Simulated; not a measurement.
# Rb4Sn4F24, PBE: a self-consistent calculation at fixed positions

Program: an electronic-structure code (development build), plane waves with its own PAW datasets. The cell is a slab in vacuum. It was generated, and needn't be a real material.

## Input

Lengths are in Å, energies in eV and positions fractional. Keys for the starting density, mixing and convergence are left out.

```yaml
crystal:
  lattice:
    - [5.123106, 0.0, 0.0]
    - [-0.690731, -5.160286, 0.0]
    - [0.0, 0.0, 35.72724306]
  atoms:
    - { symbol: Rb, position: [0.488026, 0.484202, 0.23791368] }
    - { symbol: Rb, position: [0.403065, 0.383502, 0.3773604] }
    - { symbol: Rb, position: [0.321178, 0.277691, 0.51468229] }
    - { symbol: Rb, position: [0.229119, 0.163076, 0.65313054] }
    - { symbol: Sn, position: [0.942842, 0.941158, 0.30790633] }
    - { symbol: Sn, position: [0.859336, 0.820429, 0.445866] }
    - { symbol: Sn, position: [0.773789, 0.717384, 0.58452082] }
    - { symbol: Sn, position: [0.686472, 0.610581, 0.72151973] }
    - { symbol: F, position: [0.85152, 0.193294, 0.33435503] }
    - { symbol: F, position: [0.759283, 0.090882, 0.47349187] }
    - { symbol: F, position: [0.676739, 0.984098, 0.61169501] }
    - { symbol: F, position: [0.587035, 0.870758, 0.7500416] }
    - { symbol: F, position: [0.234986, 0.135889, 0.29543944] }
    - { symbol: F, position: [0.151577, 0.03145, 0.43596987] }
    - { symbol: F, position: [0.065959, 0.928282, 0.57271957] }
    - { symbol: F, position: [0.975621, 0.82149, 0.71142768] }
    - { symbol: F, position: [0.120425, 0.810654, 0.34670797] }
    - { symbol: F, position: [0.033111, 0.713658, 0.48512179] }
    - { symbol: F, position: [0.948411, 0.603196, 0.62332738] }
    - { symbol: F, position: [0.863862, 0.499426, 0.76208632] }
    - { symbol: F, position: [0.041695, 0.673096, 0.28042965] }
    - { symbol: F, position: [0.958042, 0.56495, 0.41854918] }
    - { symbol: F, position: [0.870736, 0.459756, 0.55658754] }
    - { symbol: F, position: [0.782317, 0.341356, 0.69470706] }
    - { symbol: F, position: [0.654146, 0.725641, 0.31874272] }
    - { symbol: F, position: [0.567364, 0.61691, 0.45696799] }
    - { symbol: F, position: [0.483952, 0.511984, 0.5952072] }
    - { symbol: F, position: [0.39155, 0.406086, 0.73342181] }
    - { symbol: F, position: [0.770962, 0.041891, 0.26808655] }
    - { symbol: F, position: [0.679884, 0.936712, 0.40681761] }
    - { symbol: F, position: [0.603619, 0.831198, 0.54429444] }
    - { symbol: F, position: [0.508391, 0.720501, 0.68270907] }
kpoints:
  mp_grid: { grid: [4, 4, 1], shift: [0.5, 0.5, 0.0] }
magnetization:
  spin_polarized: false
scf:
  occupations: { method: fermi_dirac }
  lower_state_search: "off"
hamiltonian:
  pseudopotentials: { kind: paw }
  xc: pbe
efield:
  axis: 3
  dipole_correction: true
  amplitude: -0.234
basis:
  ecutwfc: 420
```

## Result

- Free energy: -56556.8170 eV per cell, -1767.4005 eV per atom (its zero depends on the PAW datasets)
- Energy extrapolated to zero smearing: -56556.2292 eV per cell
- Valence electrons: 260
- k-points at the start of the run: 8
- Spin: not polarised

Electrons near each atom are the smooth valence density's integral over a sphere (radii in Å: Rb 1.40, Sn 1.40, F 0.96). The spheres may overlap, only waves up to 11 Å⁻¹ are summed, and the values aren't ionic charges.

| Atom | Electrons |
|---|---|
| Rb 1 | 7.42 |
| Rb 2 | 7.44 |
| Rb 3 | 7.44 |
| Rb 4 | 7.44 |
| Sn 5 | 15.29 |
| Sn 6 | 15.11 |
| Sn 7 | 15.09 |
| Sn 8 | 14.93 |
| F 9 | 6.85 |
| F 10 | 6.73 |
| F 11 | 6.75 |
| F 12 | 6.68 |
| F 13 | 6.85 |
| F 14 | 6.79 |
| F 15 | 6.78 |
| F 16 | 6.77 |
| F 17 | 6.74 |
| F 18 | 6.77 |
| F 19 | 6.77 |
| F 20 | 6.65 |
| F 21 | 6.79 |
| F 22 | 6.79 |
| F 23 | 6.77 |
| F 24 | 6.74 |
| F 25 | 6.81 |
| F 26 | 6.81 |
| F 27 | 6.81 |
| F 28 | 6.73 |
| F 29 | 6.83 |
| F 30 | 6.75 |
| F 31 | 6.74 |
| F 32 | 6.76 |

Long-wave Fourier components of the smooth valence density, as its integral over the cell times exp(-iG·r), in electrons:

| h k l | d, Å | Re | Im |
|---|---|---|---|
| 0 0 1 | 35.727 | -149 | 5.26 |
| 0 0 2 | 17.864 | -25.0 | 1.94 |
| 0 0 3 | 11.909 | 46.8 | -5.64 |
| 0 0 4 | 8.932 | 27.0 | -5.27 |
| 0 0 5 | 7.145 | -27.4 | 6.89 |
| 0 0 6 | 5.955 | -38.1 | 18.6 |
| 0 1 0 | 5.160 | 0.31 | 50.8 |
| 0 1 1 | 5.107 | -16.8 | -64.7 |
| 0 1 -1 | 5.107 | 0.75 | -1.62 |
| 0 0 7 | 5.104 | 58.1 | -41.8 |
| 1 0 0 | 5.078 | 18.5 | 56.0 |
| 1 0 1 | 5.027 | -33.1 | -52.4 |
| 1 0 -1 | 5.027 | -1.23 | -9.80 |
| 0 1 2 | 4.958 | 12.8 | 26.3 |

This state isn't known to be the ground state.
